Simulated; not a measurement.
# Hg2Al6, r2SCAN: a self-consistent calculation at fixed positions

Program: an electronic-structure code (development build), plane waves with its own PAW datasets. The cell is a known structure type with other elements put in, then strained and with its atoms displaced. It was generated, and needn't be a real material.

## Input

Lengths are in Å, energies in eV and positions fractional. Keys for the starting density, mixing and convergence are left out.

```yaml
crystal:
  lattice:
    - [2.768811, 4.693394, -0.195271]
    - [-2.598361, 4.594985, -0.15817]
    - [-2.690846, 1.302671, 5.239554]
  atoms:
    - { symbol: Hg, position: [0.29056, 0.313313, 0.999136] }
    - { symbol: Hg, position: [0.682711, 0.64313, 0.01046] }
    - { symbol: Al, position: [0.053426, 0.185006, 0.230645] }
    - { symbol: Al, position: [0.751875, 0.862204, 0.221732] }
    - { symbol: Al, position: [0.38912, 0.537924, 0.242803] }
    - { symbol: Al, position: [0.951692, 0.812599, 0.765172] }
    - { symbol: Al, position: [0.214813, 0.203715, 0.726952] }
    - { symbol: Al, position: [0.559278, 0.528387, 0.742941] }
kpoints:
  mp_grid: { grid: [4, 5, 4], shift: [0.5, 0.0, 0.5] }
magnetization:
  spin_polarized: false
scf:
  occupations: { method: fermi_dirac, width: 0.0257 }
  lower_state_search: "off"
hamiltonian:
  pseudopotentials: { kind: paw }
  xc: r2scan
basis:
  ecutwfc: 500
```

## Result

- Free energy: -30880.7819 eV per cell, -3860.0977 eV per atom (its zero depends on the PAW datasets)
- Energy extrapolated to zero smearing: -30880.7794 eV per cell
- Valence electrons: 58
- k-points at the start of the run: 40
- Spin: not polarised

Electrons near each atom are the smooth valence density's integral over a sphere (radii in Å: Hg 1.40, Al 1.40). The spheres may overlap, only waves up to 11 Å⁻¹ are summed, and the values aren't ionic charges.

| Atom | Electrons |
|---|---|
| Hg 1 | 19.97 |
| Hg 2 | 19.91 |
| Al 3 | 3.56 |
| Al 4 | 2.89 |
| Al 5 | 2.35 |
| Al 6 | 2.87 |
| Al 7 | 2.98 |
| Al 8 | 2.65 |

Long-wave Fourier components of the smooth valence density, as its integral over the cell times exp(-iG·r), in electrons:

| h k l | d, Å | Re | Im |
|---|---|---|---|
| 0 0 1 | 5.268 | 34.1 | -1.02 |
| 1 1 0 | 4.538 | -19.6 | -4.39 |
| 1 0 0 | 4.461 | -9.80 | -1.29 |
| 0 1 1 | 4.360 | -14.8 | -1.78 |
| 1 0 -1 | 4.139 | -11.3 | -0.98 |
| 0 1 0 | 4.004 | -15.5 | -1.84 |
| 1 1 1 | 3.872 | -19.3 | -3.70 |
| 1 1 -1 | 3.124 | -15.4 | -3.76 |
| 1 0 1 | 2.959 | -7.04 | -0.25 |
| 0 1 2 | 2.950 | -11.0 | -1.04 |
| 2 1 0 | 2.719 | 19.6 | 6.40 |
| 1 0 -2 | 2.686 | -9.00 | -1.21 |
| 1 -1 -1 | 2.682 | 21.5 | -0.61 |
| 1 2 1 | 2.636 | 19.9 | 7.12 |

This state isn't known to be the ground state.
